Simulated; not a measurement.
# ZrAs, HSE06: a self-consistent calculation at fixed positions

Program: an electronic-structure code (development build), plane waves with its own PAW datasets. The cell is a known structure type with other elements put in, at an estimated volume. It was generated, and needn't be a real material.

## Input

Lengths are in Å, energies in eV and positions fractional. Keys for the starting density, mixing and convergence are left out.

```yaml
crystal:
  lattice:
    - [0.0, 2.75877, 2.75877]
    - [2.75877, 0.0, 2.75877]
    - [2.75877, 2.75877, 0.0]
  atoms:
    - { symbol: Zr, position: [0.0, 0.0, 0.0] }
    - { symbol: As, position: [0.5, 0.5, 0.5] }
kpoints:
  mp_grid: { grid: [3, 3, 3], shift: [0, 0, 0] }
magnetization:
  spin_polarized: false
scf:
  occupations: { method: methfessel_paxton, width: 0.0117 }
hamiltonian:
  pseudopotentials: { kind: paw }
  xc: hse06
basis:
  ecutwfc: 420
```

## Result

The hybrid ran on the mesh above. Its free energy and density were then corrected to a 6×6×6 mesh, by adding the change that a PBE run showed between the two meshes.

- Free energy: -9045.7758 eV per cell, -4522.8879 eV per atom (its zero depends on the PAW datasets)
- Valence electrons: 27
- k-points at the start of the run: 4
- Spin: not polarised

Electrons near each atom are the smooth valence density's integral over a sphere (radii in Å: Zr 1.40, As 1.40). The spheres may overlap, only waves up to 11 Å⁻¹ are summed, and the values aren't ionic charges.

| Atom | Electrons |
|---|---|
| Zr 1 | 9.92 |
| As 2 | 14.39 |

Long-wave Fourier components of the smooth valence density, as the integral over the cell of the density times exp(-iG·r), in electrons:

| h k l | d, Å | Re | Im |
|---|---|---|---|
| 0 0 1 | 3.186 | -4.26 | 0.00 |
| 0 1 0 | 3.186 | -4.26 | 0.00 |
| 1 0 0 | 3.186 | -4.26 | 0.00 |
| 1 1 1 | 3.186 | -4.26 | 0.00 |
| 0 1 1 | 2.759 | 14.7 | 0.00 |
| 1 0 1 | 2.759 | 14.7 | 0.00 |
| 1 1 0 | 2.759 | 14.7 | 0.00 |
| 0 1 -1 | 1.951 | 9.93 | 0.00 |
| 1 0 -1 | 1.951 | 9.93 | 0.00 |
| 1 1 2 | 1.951 | 9.93 | 0.00 |
| 1 2 1 | 1.951 | 9.93 | 0.00 |
| 1 -1 0 | 1.951 | 9.93 | 0.00 |
| 2 1 1 | 1.951 | 9.93 | 0.00 |
| 0 1 2 | 1.664 | -3.72 | 0.00 |

This state isn't known to be the ground state.
